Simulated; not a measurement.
# Pd3Nd, PBE: a self-consistent calculation at fixed positions

Program: an electronic-structure code (development build), plane waves with its own PAW datasets. The cell matches entry 1522672 of the Crystallography Open Database, at 0.983 times its volume per atom.

## Input

Lengths are in Å, energies in eV and positions fractional. Keys for the starting density, mixing and convergence are left out.

```yaml
crystal:
  lattice:
    - [4.10595038, 0.0, 0.0]
    - [0.0, 4.10595038, 0.0]
    - [0.0, 0.0, 4.10595038]
  atoms:
    - { symbol: Pd, position: [0.0, 0.5, 0.5], spin: 1.0 }
    - { symbol: Pd, position: [0.5, 0.0, 0.5], spin: 1.0 }
    - { symbol: Pd, position: [0.5, 0.5, 0.0], spin: 1.0 }
    - { symbol: Nd, position: [0.0, 0.0, 0.0], spin: 3.0 }
kpoints:
  mp_grid: { grid: [5, 5, 5], shift: [0.5, 0.5, 0.5] }
magnetization:
  spin_polarized: true
scf:
  occupations: { method: fermi_dirac }
hamiltonian:
  pseudopotentials: { kind: paw }
  xc: pbe
basis:
  ecutwfc: 420
```

## Result

- Free energy: -28252.4306 eV per cell, -7063.1077 eV per atom (its zero depends on the PAW datasets)
- Energy extrapolated to zero smearing: -28252.3811 eV per cell
- Valence electrons: 68
- k-points at the start of the run: 63 (the crystal's symmetry wasn't imposed)
- Spin: collinear
- Total spin moment of the cell: about 3.0 μB

Electrons near each atom are the smooth valence density's integral over a sphere (radii in Å: Pd 1.40, Nd 1.40). The spheres may overlap, only waves up to 11 Å⁻¹ are summed, and the values aren't ionic charges. The spin moments are the program's own, from other spheres that don't overlap.

| Atom | Electrons | Spin moment, μB |
|---|---|---|
| Pd 1 | 17.36 | -0.03 |
| Pd 2 | 17.36 | -0.03 |
| Pd 3 | 17.36 | -0.03 |
| Nd 4 | 11.76 | 2.98 |

Long-wave Fourier components of the smooth valence density, as its integral over the cell times exp(-iG·r), in electrons:

| h k l | d, Å | Re | Im |
|---|---|---|---|
| 0 0 1 | 4.106 | -5.15 | 0.00 |
| 0 1 0 | 4.106 | -5.15 | 0.00 |
| 1 0 0 | 4.106 | -5.15 | 0.00 |
| 0 1 1 | 2.903 | -5.06 | 0.00 |
| 0 1 -1 | 2.903 | -5.06 | 0.00 |
| 1 0 1 | 2.903 | -5.06 | 0.00 |
| 1 0 -1 | 2.903 | -5.06 | 0.00 |
| 1 1 0 | 2.903 | -5.06 | 0.00 |
| 1 -1 0 | 2.903 | -5.06 | 0.00 |
| 1 1 1 | 2.371 | 32.4 | 0.00 |
| 1 1 -1 | 2.371 | 32.3 | 0.00 |
| 1 -1 1 | 2.371 | 32.3 | 0.00 |
| 1 -1 -1 | 2.371 | 32.3 | 0.00 |
| 0 0 2 | 2.053 | 26.4 | 0.00 |

This state isn't known to be the ground state. An open f shell has many self-consistent states, and a run often ends in a higher one.
